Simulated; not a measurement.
# Cu2Cr2S4, BLYP: a self-consistent calculation at fixed positions

Program: an electronic-structure code (development build), plane waves with its own PAW datasets. The cell is a known structure type with other elements put in, at an estimated volume. It was generated, and needn't be a real material.

## Input

Lengths are in Å, energies in eV and positions fractional. Keys for the starting density, mixing and convergence are left out.

```yaml
crystal:
  lattice:
    - [0.0, 5.35141455, 0.0]
    - [5.35141455, 0.0, 0.0]
    - [2.67570778, 2.67570778, -5.23944185]
  atoms:
    - { symbol: Cu, position: [0.0, 0.0, 0.0] }
    - { symbol: Cu, position: [0.75, 0.25, 0.5] }
    - { symbol: Cr, position: [0.5, 0.5, 0.0] }
    - { symbol: Cr, position: [0.25, 0.75, 0.5] }
    - { symbol: S, position: [0.375, 0.393, 0.75] }
    - { symbol: S, position: [0.607, 0.125, 0.25] }
    - { symbol: S, position: [0.875, 0.857, 0.75] }
    - { symbol: S, position: [0.143, 0.625, 0.25] }
kpoints:
  mp_grid: { grid: [4, 4, 4], shift: [0.0, 0.0, 0.5] }
magnetization:
  spin_polarized: false
scf:
  occupations: { method: fermi_dirac }
  lower_state_search: "off"
hamiltonian:
  pseudopotentials: { kind: paw }
  xc: blyp
basis:
  ecutwfc: 420
```

## Result

- Free energy: -23667.1795 eV per cell, -2958.3974 eV per atom (its zero depends on the PAW datasets)
- Energy extrapolated to zero smearing: -23667.0158 eV per cell
- Valence electrons: 90
- k-points at the start of the run: 11
- Spin: not polarised

Electrons near each atom are the smooth valence density's integral over a sphere (radii in Å: Cu 1.40, Cr 1.40, S 1.32). The spheres may overlap, only waves up to 11 Å⁻¹ are summed, and the values aren't ionic charges.

| Atom | Electrons |
|---|---|
| Cu 1 | 18.61 |
| Cu 2 | 18.61 |
| Cr 3 | 13.68 |
| Cr 4 | 13.68 |
| S 5 | 5.53 |
| S 6 | 5.53 |
| S 7 | 5.53 |
| S 8 | 5.53 |

Long-wave Fourier components of the smooth valence density, as the integral over the cell of the density times exp(-iG·r), in electrons:

| h k l | d, Å | Re | Im |
|---|---|---|---|
| 0 1 0 | 4.766 | 4.50 | -4.50 |
| 0 1 1 | 4.766 | 4.50 | 4.50 |
| 1 0 0 | 4.766 | 4.50 | 4.50 |
| 1 0 1 | 4.766 | 4.50 | -4.50 |
| 1 1 0 | 3.068 | 48.4 | 10.9 |
| 1 1 2 | 3.068 | 48.4 | -10.9 |
| 1 -1 1 | 3.068 | 48.4 | 10.9 |
| 1 -1 -1 | 3.068 | 48.4 | -10.9 |
| 0 1 -1 | 2.925 | 5.59 | 5.59 |
| 0 1 2 | 2.925 | 5.59 | -5.59 |
| 1 0 2 | 2.925 | 5.59 | 5.59 |
| 1 0 -1 | 2.925 | 5.59 | -5.59 |
| 0 2 1 | 2.676 | 36.6 | 0.00 |
| 2 0 1 | 2.676 | 36.6 | 0.00 |

This state isn't known to be the ground state. Spin polarisation was switched off, and a magnetic state may lie much lower.
